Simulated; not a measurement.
# Mn4Er2, PBE: a self-consistent calculation at fixed positions

Program: an electronic-structure code (development build), plane waves with its own PAW datasets. The cell is disordered. It was generated, and needn't be a real material.

## Input

Lengths are in Å, energies in eV and positions fractional. Keys for the starting density, mixing and convergence are left out.

```yaml
crystal:
  lattice:
    - [3.785033, -0.204825, 0.303954]
    - [-0.415609, 5.231568, -0.153465]
    - [-0.118966, 0.440464, 5.720246]
  atoms:
    - { symbol: Mn, position: [0.216837, 0.003789, 0.739345] }
    - { symbol: Mn, position: [0.738132, 0.757902, 0.994751] }
    - { symbol: Mn, position: [0.314945, 0.51335, 0.76192] }
    - { symbol: Mn, position: [0.722055, 0.930356, 0.477324] }
    - { symbol: Er, position: [0.615295, 0.235169, 0.091929] }
    - { symbol: Er, position: [0.171317, 0.601849, 0.314351] }
kpoints:
  mp_grid: { grid: [5, 4, 3], shift: [0.0, 0.5, 0.5] }
magnetization:
  spin_polarized: false
scf:
  occupations: { method: fermi_dirac }
  lower_state_search: "off"
hamiltonian:
  pseudopotentials: { kind: paw }
  xc: pbe
basis:
  ecutwfc: 420
```

## Result

- Free energy: -39762.1529 eV per cell, -6627.0255 eV per atom (its zero depends on the PAW datasets)
- Energy extrapolated to zero smearing: -39761.5777 eV per cell
- Valence electrons: 104
- k-points at the start of the run: 30
- Spin: not polarised

Electrons near each atom are the smooth valence density's integral over a sphere (radii in Å: Mn 1.40, Er 1.40). The spheres may overlap, only waves up to 11 Å⁻¹ are summed, and the values aren't ionic charges.

| Atom | Electrons |
|---|---|
| Mn 1 | 14.46 |
| Mn 2 | 14.61 |
| Mn 3 | 14.37 |
| Mn 4 | 14.41 |
| Er 5 | 20.24 |
| Er 6 | 20.26 |

Long-wave Fourier components of the smooth valence density, as its integral over the cell times exp(-iG·r), in electrons:

| h k l | d, Å | Re | Im |
|---|---|---|---|
| 0 0 1 | 5.720 | 8.80 | -2.82 |
| 0 1 0 | 5.194 | -0.68 | 12.1 |
| 0 1 1 | 3.959 | -5.46 | -0.95 |
| 1 0 0 | 3.761 | -9.73 | -2.51 |
| 0 1 -1 | 3.741 | -4.93 | -20.6 |
| 1 -1 0 | 3.268 | -5.34 | 7.61 |
| 1 0 1 | 3.236 | 3.12 | 11.7 |
| 1 0 -1 | 3.057 | -25.8 | 15.6 |
| 1 1 0 | 2.864 | 1.13 | 32.2 |
| 0 0 2 | 2.860 | -4.14 | 0.94 |
| 1 -1 1 | 2.860 | 5.76 | 5.39 |
| 1 -1 -1 | 2.815 | 2.10 | -39.7 |
| 1 1 1 | 2.646 | 22.0 | -2.12 |
| 0 2 0 | 2.597 | 6.19 | -8.93 |

This state isn't known to be the ground state.
